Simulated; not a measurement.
# Te2Ni2P2Se6, PBE: a self-consistent calculation at fixed positions

Program: an electronic-structure code (development build), plane waves with its own PAW datasets. The cell is a known structure type with other elements put in, then strained and with its atoms displaced. It was generated, and needn't be a real material.

## Input

Lengths are in Å, energies in eV and positions fractional. Keys for the starting density, mixing and convergence are left out.

```yaml
crystal:
  lattice:
    - [6.010338, 3.583265, -0.020647]
    - [5.956515, -3.49135, -0.02781]
    - [-1.891858, -3.559039, -7.06784]
  atoms:
    - { symbol: Te, position: [0.058835, 0.29502, 0.772611] }
    - { symbol: Te, position: [0.958676, 0.70909, 0.23492] }
    - { symbol: Ni, position: [0.238857, 0.75772, 0.000474] }
    - { symbol: Ni, position: [0.762844, 0.239954, 0.9981] }
    - { symbol: P, position: [0.37839, 0.029965, 0.356073] }
    - { symbol: P, position: [0.619049, 0.973805, 0.649765] }
    - { symbol: Se, position: [0.417712, 0.235059, 0.178292] }
    - { symbol: Se, position: [0.577893, 0.762093, 0.811596] }
    - { symbol: Se, position: [0.005229, 0.804483, 0.682897] }
    - { symbol: Se, position: [0.516843, 0.68033, 0.327254] }
    - { symbol: Se, position: [0.998892, 0.203423, 0.32362] }
    - { symbol: Se, position: [0.480356, 0.322543, 0.67174] }
kpoints:
  mp_grid: { grid: [4, 3, 3], shift: [0.0, 0.0, 0.0] }
magnetization:
  spin_polarized: false
scf:
  occupations: { method: fermi_dirac }
  lower_state_search: "off"
hamiltonian:
  pseudopotentials: { kind: paw }
  xc: pbe
basis:
  ecutwfc: 420
```

## Result

- Free energy: -59961.5026 eV per cell, -4996.7919 eV per atom (its zero depends on the PAW datasets)
- Energy extrapolated to zero smearing: -59961.2909 eV per cell
- Valence electrons: 174
- k-points at the start of the run: 19
- Spin: not polarised

Electrons near each atom are the smooth valence density's integral over a sphere (radii in Å: Te 1.40, Ni 1.38, P 1.39, Se 1.40). The spheres may overlap, only waves up to 11 Å⁻¹ are summed, and the values aren't ionic charges.

| Atom | Electrons |
|---|---|
| Te 1 | 13.77 |
| Te 2 | 13.77 |
| Ni 3 | 17.32 |
| Ni 4 | 17.26 |
| P 5 | 5.17 |
| P 6 | 5.21 |
| Se 7 | 14.96 |
| Se 8 | 15.01 |
| Se 9 | 15.03 |
| Se 10 | 15.07 |
| Se 11 | 15.05 |
| Se 12 | 15.09 |

Long-wave Fourier components of the smooth valence density, as its integral over the cell times exp(-iG·r), in electrons:

| h k l | d, Å | Re | Im |
|---|---|---|---|
| 0 0 1 | 7.072 | 17.9 | 0.76 |
| 1 0 -1 | 5.874 | 4.94 | 0.29 |
| 0 1 0 | 5.797 | 0.96 | -0.02 |
| 1 1 0 | 5.791 | 14.8 | 0.39 |
| 1 0 0 | 5.330 | -1.81 | -2.35 |
| 0 1 1 | 5.284 | -2.80 | -0.60 |
| 1 1 -1 | 5.161 | 26.8 | 0.88 |
| 1 1 1 | 4.013 | 11.6 | 0.71 |
| 1 0 -2 | 3.992 | 2.04 | -1.57 |
| 0 1 -1 | 3.962 | 3.53 | -0.70 |
| 1 -1 -1 | 3.537 | -27.1 | -1.46 |
| 0 0 2 | 3.536 | -37.0 | 0.80 |
| 1 0 1 | 3.505 | -4.83 | -1.06 |
| 2 1 -1 | 3.497 | 1.23 | 0.82 |

This state isn't known to be the ground state.
